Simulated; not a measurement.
# Mg2Pb2Li4, PBE with spin-orbit coupling: a self-consistent calculation at fixed positions

Program: an electronic-structure code (development build), plane waves with its own PAW datasets. The cell is strained, with displaced atoms. It was generated, and needn't be a real material.

## Input

Lengths are in Å, energies in eV and positions fractional. Keys for the starting density, mixing and convergence are left out.

```yaml
crystal:
  lattice:
    - [-3.387521, 0.005973, 3.396889]
    - [3.377541, -0.00662, 3.386909]
    - [-0.012593, 6.77613, -0.000646]
  atoms:
    - { symbol: Mg, position: [0.980858, 0.9749, 0.997236] }
    - { symbol: Mg, position: [0.475231, 0.477501, 0.471657] }
    - { symbol: Pb, position: [0.964159, 0.988972, 0.479753] }
    - { symbol: Pb, position: [0.461043, 0.51772, 0.031039] }
    - { symbol: Li, position: [0.923542, 0.553841, 0.230454] }
    - { symbol: Li, position: [0.508993, 0.878847, 0.714872] }
    - { symbol: Li, position: [0.034173, 0.582395, 0.697127] }
    - { symbol: Li, position: [0.531123, 0.999205, 0.246955] }
kpoints:
  mp_grid: { grid: [4, 4, 3], shift: [0.0, 0.0, 0.0] }
magnetization:
  noncollinear: true
  spin_orbit: true
scf:
  occupations: { method: fermi_dirac }
hamiltonian:
  pseudopotentials: { kind: paw_fr }
  xc: pbe
basis:
  ecutwfc: 420
```

## Result

- Free energy: -28557.4608 eV per cell, -3569.6826 eV per atom (its zero depends on the PAW datasets)
- Energy extrapolated to zero smearing: -28557.4259 eV per cell
- Valence electrons: 60
- k-points at the start of the run: 26
- Spin: spinor wavefunctions, with every site's spin moment under 0.01 μB

Electrons near each atom are the smooth valence density's integral over a sphere (radii in Å: Mg 1.40, Pb 1.40, Li 1.40). The spheres may overlap, only waves up to 11 Å⁻¹ are summed, and the values aren't ionic charges.

| Atom | Electrons |
|---|---|
| Mg 1 | 8.83 |
| Mg 2 | 8.91 |
| Pb 3 | 12.23 |
| Pb 4 | 12.20 |
| Li 5 | 2.92 |
| Li 6 | 2.78 |
| Li 7 | 2.85 |
| Li 8 | 2.89 |

Long-wave Fourier components of the smooth valence density, as the integral over the cell of the density times exp(-iG·r), in electrons:

| h k l | d, Å | Re | Im |
|---|---|---|---|
| 0 0 1 | 6.776 | -1.06 | -5.57 |
| 1 0 0 | 4.797 | -0.20 | 0.70 |
| 0 1 0 | 4.783 | -0.21 | 5.71 |
| 1 0 1 | 3.920 | -1.53 | 0.26 |
| 0 1 -1 | 3.913 | -1.56 | 0.38 |
| 1 0 -1 | 3.911 | -4.19 | -4.18 |
| 0 1 1 | 3.903 | -4.87 | 3.86 |
| 1 1 0 | 3.392 | 23.9 | 7.98 |
| 0 0 2 | 3.388 | 23.1 | -0.88 |
| 1 -1 0 | 3.382 | 24.6 | 3.87 |
| 1 1 -1 | 3.033 | -0.11 | 1.03 |
| 1 1 1 | 3.033 | 1.68 | -3.89 |
| 1 -1 1 | 3.031 | -0.78 | -2.53 |
| 1 -1 -1 | 3.022 | 1.40 | 4.03 |

This state isn't known to be the ground state.
